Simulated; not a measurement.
# O9P3KNi, r2SCAN: a self-consistent calculation at fixed positions

Program: an electronic-structure code (development build), plane waves with its own PAW datasets. The cell is a slab in vacuum. It was generated, and needn't be a real material.

## Input

Lengths are in Å, energies in eV and positions fractional. Keys for the starting density, mixing and convergence are left out.

```yaml
crystal:
  lattice:
    - [6.125571, 0.0, 0.0]
    - [-0.05993, 9.842462, 0.0]
    - [0.0, 0.0, 19.28273766]
  atoms:
    - { symbol: O, position: [0.5955, 0.83728, 0.44080878] }
    - { symbol: O, position: [0.696455, 0.228477, 0.55434905] }
    - { symbol: O, position: [0.648347, 0.506832, 0.55919122] }
    - { symbol: P, position: [0.410975, 0.924856, 0.4548718] }
    - { symbol: P, position: [0.662178, 0.079696, 0.55011799] }
    - { symbol: P, position: [0.831103, 0.565519, 0.52924976] }
    - { symbol: O, position: [0.042933, 0.483592, 0.54560254] }
    - { symbol: O, position: [0.492752, 0.057487, 0.49048635] }
    - { symbol: O, position: [0.814559, 0.532027, 0.44758575] }
    - { symbol: K, position: [0.415832, 0.354505, 0.46281672] }
    - { symbol: O, position: [0.223173, 0.870835, 0.49489271] }
    - { symbol: O, position: [0.851171, 0.989802, 0.54215516] }
    - { symbol: O, position: [0.89193, 0.709979, 0.53597952] }
    - { symbol: Ni, position: [0.909831, 0.860249, 0.46733271] }
kpoints:
  mp_grid: { grid: [3, 2, 1], shift: [0.5, 0.0, 0.0] }
magnetization:
  spin_polarized: false
scf:
  occupations: { method: fermi_dirac, width: 0.018 }
  lower_state_search: "off"
hamiltonian:
  pseudopotentials: { kind: paw }
  xc: r2scan
efield:
  axis: 3
  dipole_correction: true
basis:
  ecutwfc: 500
```

## Result

- Free energy: -14775.6099 eV per cell, -1055.4007 eV per atom (its zero depends on the PAW datasets)
- Energy extrapolated to zero smearing: -14775.5893 eV per cell
- Valence electrons: 96
- k-points at the start of the run: 4
- Spin: not polarised

Electrons near each atom are the smooth valence density's integral over a sphere (radii in Å: O 0.95, P 1.39, K 1.40, Ni 1.38). The spheres may overlap, only waves up to 11 Å⁻¹ are summed, and the values aren't ionic charges.

| Atom | Electrons |
|---|---|
| O 1 | 5.95 |
| O 2 | 5.83 |
| O 3 | 5.99 |
| P 4 | 8.96 |
| P 5 | 8.75 |
| P 6 | 10.56 |
| O 7 | 5.68 |
| O 8 | 6.10 |
| O 9 | 5.67 |
| K 10 | 7.79 |
| O 11 | 5.90 |
| O 12 | 5.92 |
| O 13 | 5.91 |
| Ni 14 | 17.52 |

Long-wave Fourier components of the smooth valence density, as the integral over the cell of the density times exp(-iG·r), in electrons:

| h k l | d, Å | Re | Im |
|---|---|---|---|
| 0 0 1 | 19.283 | -91.6 | -0.32 |
| 0 1 0 | 9.842 | 9.63 | 16.9 |
| 0 0 2 | 9.641 | 79.4 | 0.80 |
| 0 1 1 | 8.767 | -4.70 | -20.2 |
| 0 1 -1 | 8.767 | -14.7 | -12.6 |
| 0 1 2 | 6.888 | 0.80 | 22.1 |
| 0 1 -2 | 6.888 | 19.2 | 7.98 |
| 0 0 3 | 6.428 | -61.6 | -1.57 |
| 1 0 0 | 6.125 | 5.22 | 28.6 |
| 1 0 1 | 5.838 | -8.79 | -24.7 |
| 1 0 -1 | 5.838 | -2.09 | -28.9 |
| 0 1 3 | 5.382 | 1.46 | -22.4 |
| 0 1 -3 | 5.382 | -22.3 | -3.56 |
| 1 -1 0 | 5.215 | 4.95 | -20.2 |

This state isn't known to be the ground state. Spin polarisation was switched off, and a magnetic state may lie much lower.
